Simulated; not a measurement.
# Ta2I4O2, a composed functional: a self-consistent calculation at fixed positions

Program: an electronic-structure code (development build), plane waves with its own PAW datasets. The cell is a crystal's, with a point defect. It was generated, and needn't be a real material.

## Input

Lengths are in Å, energies in eV and positions fractional. Keys for the starting density, mixing and convergence are left out.

```yaml
crystal:
  lattice:
    - [0.007051, 3.959386, 0.003632]
    - [7.820823, -1.965725, -0.011058]
    - [2.028426, -0.003166, -7.409706]
  atoms:
    - { symbol: Ta, position: [0.979588, 0.001657, 0.700138] }
    - { symbol: I, position: [0.035761, 0.988823, 0.314456] }
    - { symbol: Ta, position: [0.11618, 0.253886, 0.936517] }
    - { symbol: I, position: [0.868878, 0.738957, 0.051788] }
    - { symbol: I, position: [0.176854, 0.329878, 0.422454] }
    - { symbol: I, position: [0.864996, 0.695087, 0.570137] }
    - { symbol: O, position: [0.516998, 0.004239, 0.710774] }
    - { symbol: O, position: [0.540809, 0.018217, 0.261017] }
kpoints:
  mp_grid: { grid: [5, 3, 3], shift: [0.5, 0.0, 0.5] }
magnetization:
  spin_polarized: false
scf:
  occupations: { method: gaussian, width: 0.014 }
  lower_state_search: "off"
hamiltonian:
  pseudopotentials: { kind: paw }
  xc: { exchange: { pbe: 0.37, b88: 0.63 }, correlation: pbe }
basis:
  ecutwfc: 420
```

## Result

- Free energy: -51145.0976 eV per cell, -6393.1372 eV per atom (its zero depends on the PAW datasets)
- Energy extrapolated to zero smearing: -51145.0972 eV per cell
- Valence electrons: 106
- k-points at the start of the run: 23
- Spin: not polarised

Electrons near each atom are the smooth valence density's integral over a sphere (radii in Å: Ta 1.40, I 1.40, O 0.95). The spheres may overlap, only waves up to 11 Å⁻¹ are summed, and the values aren't ionic charges.

| Atom | Electrons |
|---|---|
| Ta 1 | 11.39 |
| I 2 | 15.33 |
| Ta 3 | 10.65 |
| I 4 | 15.07 |
| I 5 | 15.10 |
| I 6 | 15.19 |
| O 7 | 5.73 |
| O 8 | 5.67 |

Long-wave Fourier components of the smooth valence density, as the integral over the cell of the density times exp(-iG·r), in electrons:

| h k l | d, Å | Re | Im |
|---|---|---|---|
| 0 1 0 | 7.544 | 24.1 | 5.19 |
| 0 0 1 | 7.407 | -13.8 | -4.60 |
| 0 1 1 | 6.166 | -3.70 | 0.92 |
| 0 1 -1 | 4.699 | 1.55 | 4.88 |
| 1 0 0 | 3.833 | 37.5 | 1.97 |
| 1 -1 0 | 3.826 | 35.7 | -4.49 |
| 0 2 1 | 3.792 | -5.04 | -7.12 |
| 0 2 0 | 3.772 | -6.16 | 1.19 |
| 0 1 2 | 3.740 | -0.76 | 6.24 |
| 0 0 2 | 3.704 | 5.44 | 1.27 |
| 1 0 1 | 3.499 | -10.2 | 2.82 |
| 1 -1 -1 | 3.499 | -3.90 | 2.79 |
| 1 0 -1 | 3.317 | 2.31 | 7.22 |
| 1 -1 1 | 3.308 | -3.66 | -4.87 |

This state isn't known to be the ground state.
